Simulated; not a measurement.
# Sr2In4Br4, PBE: a self-consistent calculation at fixed positions

Program: an electronic-structure code (development build), plane waves with its own PAW datasets. The cell is a known structure type with other elements put in, at an estimated volume. It was generated, and needn't be a real material.

## Input

Lengths are in Å, energies in eV and positions fractional. Keys for the starting density, mixing and convergence are left out.

```yaml
crystal:
  lattice:
    - [2.195923, 3.80345, 0.0]
    - [-2.195923, 3.80345, 0.0]
    - [0.0, 0.0, 19.105527]
  atoms:
    - { symbol: Sr, position: [0.0, 0.0, 0.5] }
    - { symbol: Sr, position: [0.0, 0.0, 0.0] }
    - { symbol: In, position: [0.6667, 0.6666, 0.32753] }
    - { symbol: In, position: [0.3334, 0.3333, 0.82753] }
    - { symbol: In, position: [0.6667, 0.6666, 0.17247] }
    - { symbol: In, position: [0.3333, 0.3333, 0.67247] }
    - { symbol: Br, position: [0.3333, 0.3334, 0.39116] }
    - { symbol: Br, position: [0.6666, 0.6667, 0.89116] }
    - { symbol: Br, position: [0.3333, 0.3334, 0.10884] }
    - { symbol: Br, position: [0.6667, 0.6667, 0.60884] }
kpoints:
  mp_grid: { grid: [5, 5, 1], shift: [0.0, 0.0, 0.0] }
magnetization:
  spin_polarized: false
scf:
  occupations: { method: fermi_dirac }
  lower_state_search: "off"
hamiltonian:
  pseudopotentials: { kind: paw }
  xc: pbe
basis:
  ecutwfc: 420
```

## Result

- Free energy: -40615.6764 eV per cell, -4061.5676 eV per atom (its zero depends on the PAW datasets)
- Energy extrapolated to zero smearing: -40615.5866 eV per cell
- Valence electrons: 100
- k-points at the start of the run: 9
- Spin: not polarised

Electrons near each atom are the smooth valence density's integral over a sphere (radii in Å: Sr 1.40, In 1.40, Br 1.40). The spheres may overlap, only waves up to 11 Å⁻¹ are summed, and the values aren't ionic charges.

| Atom | Electrons |
|---|---|
| Sr 1 | 7.99 |
| Sr 2 | 7.99 |
| In 3 | 11.44 |
| In 4 | 11.44 |
| In 5 | 11.44 |
| In 6 | 11.44 |
| Br 7 | 6.15 |
| Br 8 | 6.15 |
| Br 9 | 6.15 |
| Br 10 | 6.15 |

Long-wave Fourier components of the smooth valence density, as its integral over the cell times exp(-iG·r), in electrons:

| h k l | d, Å | Re | Im |
|---|---|---|---|
| 0 0 2 | 9.553 | -4.30 | 0.00 |
| 0 0 4 | 4.776 | -19.2 | 0.00 |
| 0 1 0 | 3.804 | -14.4 | 0.00 |
| 1 0 0 | 3.804 | -14.4 | 0.00 |
| 1 1 0 | 3.804 | -14.4 | 0.00 |
| 0 1 1 | 3.730 | 18.8 | 0.01 |
| 0 1 -1 | 3.730 | -18.8 | -0.01 |
| 1 0 1 | 3.730 | 18.8 | -0.01 |
| 1 0 -1 | 3.730 | -18.8 | 0.01 |
| 1 1 1 | 3.730 | -18.8 | -0.01 |
| 1 1 -1 | 3.730 | 18.8 | 0.01 |
| 0 1 2 | 3.534 | 19.0 | 0.00 |
| 0 1 -2 | 3.534 | 19.0 | 0.00 |
| 1 0 2 | 3.534 | 19.0 | -0.01 |

This state isn't known to be the ground state.
